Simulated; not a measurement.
# Se2Eu2, PBE: a self-consistent calculation at fixed positions

Program: an electronic-structure code (development build), plane waves with its own PAW datasets. The cell is strained, with displaced atoms. It was generated, and needn't be a real material.

## Input

Lengths are in Å, energies in eV and positions fractional. Keys for the starting density, mixing and convergence are left out.

```yaml
crystal:
  lattice:
    - [-3.090175, 6.184452, 3.106378]
    - [3.08685, 0.006885, 3.089283]
    - [3.091211, 3.091482, 0.002524]
  atoms:
    - { symbol: Se, position: [0.247549, 0.762944, 0.50257] }
    - { symbol: Se, position: [0.75306, 0.261487, 0.504413] }
    - { symbol: Eu, position: [0.996321, 0.997327, 0.001174] }
    - { symbol: Eu, position: [0.496478, 0.516101, 0.003099] }
kpoints:
  mp_grid: { grid: [3, 5, 5], shift: [0.0, 0.5, 0.5] }
magnetization:
  spin_polarized: false
scf:
  occupations: { method: fermi_dirac }
  lower_state_search: "off"
hamiltonian:
  pseudopotentials: { kind: paw }
  xc: pbe
basis:
  ecutwfc: 420
```

## Result

- Free energy: -28465.6048 eV per cell, -7116.4012 eV per atom (its zero depends on the PAW datasets)
- Energy extrapolated to zero smearing: -28464.7134 eV per cell
- Valence electrons: 66
- k-points at the start of the run: 38
- Spin: not polarised

Electrons near each atom are the smooth valence density's integral over a sphere (radii in Å: Se 1.40, Eu 1.40). The spheres may overlap, only waves up to 11 Å⁻¹ are summed, and the values aren't ionic charges.

| Atom | Electrons |
|---|---|
| Se 1 | 15.10 |
| Se 2 | 15.10 |
| Eu 3 | 14.73 |
| Eu 4 | 14.72 |

Long-wave Fourier components of the smooth valence density, as its integral over the cell times exp(-iG·r), in electrons:

| h k l | d, Å | Re | Im |
|---|---|---|---|
| 1 0 0 | 7.149 | 0.52 | 0.01 |
| 0 1 1 | 3.727 | 0.12 | 1.48 |
| 1 0 1 | 3.725 | -0.57 | 0.16 |
| 0 1 0 | 3.723 | 0.17 | 1.34 |
| 2 0 0 | 3.574 | -2.09 | 1.10 |
| 1 1 1 | 3.572 | -2.02 | 1.71 |
| 0 0 1 | 3.568 | -2.08 | 0.23 |
| 1 -1 0 | 3.561 | -2.10 | -0.38 |
| 1 1 0 | 3.092 | 42.0 | -2.14 |
| 2 0 1 | 3.090 | 42.0 | 0.06 |
| 1 -1 -1 | 3.090 | 41.9 | 3.70 |
| 2 1 1 | 2.841 | -0.74 | 1.30 |
| 1 0 -1 | 2.838 | -0.24 | -0.11 |
| 2 -1 0 | 2.832 | -0.73 | -1.13 |

This state isn't known to be the ground state.
